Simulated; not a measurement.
# CsHgN3O6, r2SCAN: a self-consistent calculation at fixed positions

Program: an electronic-structure code (development build), plane waves with its own PAW datasets. The cell is a known structure type with other elements put in, then strained and with its atoms displaced. It was generated, and needn't be a real material.

## Input

Lengths are in Å, energies in eV and positions fractional. Keys for the starting density, mixing and convergence are left out.

```yaml
crystal:
  lattice:
    - [5.508914, 0.022654, 0.011642]
    - [0.022654, 5.505662, -0.008408]
    - [0.011642, -0.008408, 5.496937]
  atoms:
    - { symbol: Cs, position: [0.99803, 0.993223, 0.012917] }
    - { symbol: Hg, position: [0.497498, 0.520552, 0.484231] }
    - { symbol: "N", position: [0.026281, 0.51208, 0.469405] }
    - { symbol: "N", position: [0.49911, 0.993518, 0.50185] }
    - { symbol: "N", position: [0.519786, 0.469371, 0.004381] }
    - { symbol: O, position: [0.018323, 0.228269, 0.467721] }
    - { symbol: O, position: [0.995696, 0.757349, 0.493137] }
    - { symbol: O, position: [0.50755, 0.000283, 0.238808] }
    - { symbol: O, position: [0.502836, 0.993369, 0.728258] }
    - { symbol: O, position: [0.241183, 0.488995, 0.018394] }
    - { symbol: O, position: [0.750026, 0.496503, 0.004348] }
kpoints:
  mp_grid: { grid: [3, 3, 4], shift: [0.0, 0.0, 0.0] }
magnetization:
  spin_polarized: false
scf:
  occupations: { method: tetrahedron }
  lower_state_search: "off"
hamiltonian:
  pseudopotentials: { kind: paw }
  xc: r2scan
basis:
  ecutwfc: 500
```

## Result

- Free energy: -24054.9871 eV per cell, -2186.8170 eV per atom (its zero depends on the PAW datasets)
- Valence electrons: 80
- k-points at the start of the run: 19
- Spin: not polarised

Electrons near each atom are the smooth valence density's integral over a sphere (radii in Å: Cs 1.40, Hg 1.40, N 1.02, O 0.95). The spheres may overlap, only waves up to 11 Å⁻¹ are summed, and the values aren't ionic charges.

| Atom | Electrons |
|---|---|
| Cs 1 | 6.72 |
| Hg 2 | 18.51 |
| N 3 | 4.90 |
| N 4 | 5.40 |
| N 5 | 5.18 |
| O 6 | 5.42 |
| O 7 | 5.64 |
| O 8 | 5.50 |
| O 9 | 5.84 |
| O 10 | 5.42 |
| O 11 | 5.78 |

Long-wave Fourier components of the smooth valence density, as its integral over the cell times exp(-iG·r), in electrons:

| h k l | d, Å | Re | Im |
|---|---|---|---|
| 1 0 0 | 5.509 | -14.7 | -0.64 |
| 0 1 0 | 5.505 | -14.0 | 1.79 |
| 0 0 1 | 5.497 | -15.3 | -5.31 |
| 1 1 0 | 3.910 | 5.73 | -0.22 |
| 1 0 1 | 3.899 | 6.09 | 1.05 |
| 0 1 -1 | 3.896 | 5.37 | -5.91 |
| 0 1 1 | 3.884 | 3.78 | -1.05 |
| 1 0 -1 | 3.883 | 7.16 | 2.51 |
| 1 -1 0 | 3.878 | 7.24 | 1.81 |
| 1 1 1 | 3.188 | -0.53 | 0.43 |
| 1 1 -1 | 3.185 | -0.59 | 2.25 |
| 1 -1 1 | 3.177 | -0.14 | -4.53 |
| 1 -1 -1 | 3.161 | -2.68 | -2.22 |
| 2 0 0 | 2.754 | 30.1 | -2.84 |

This state isn't known to be the ground state.
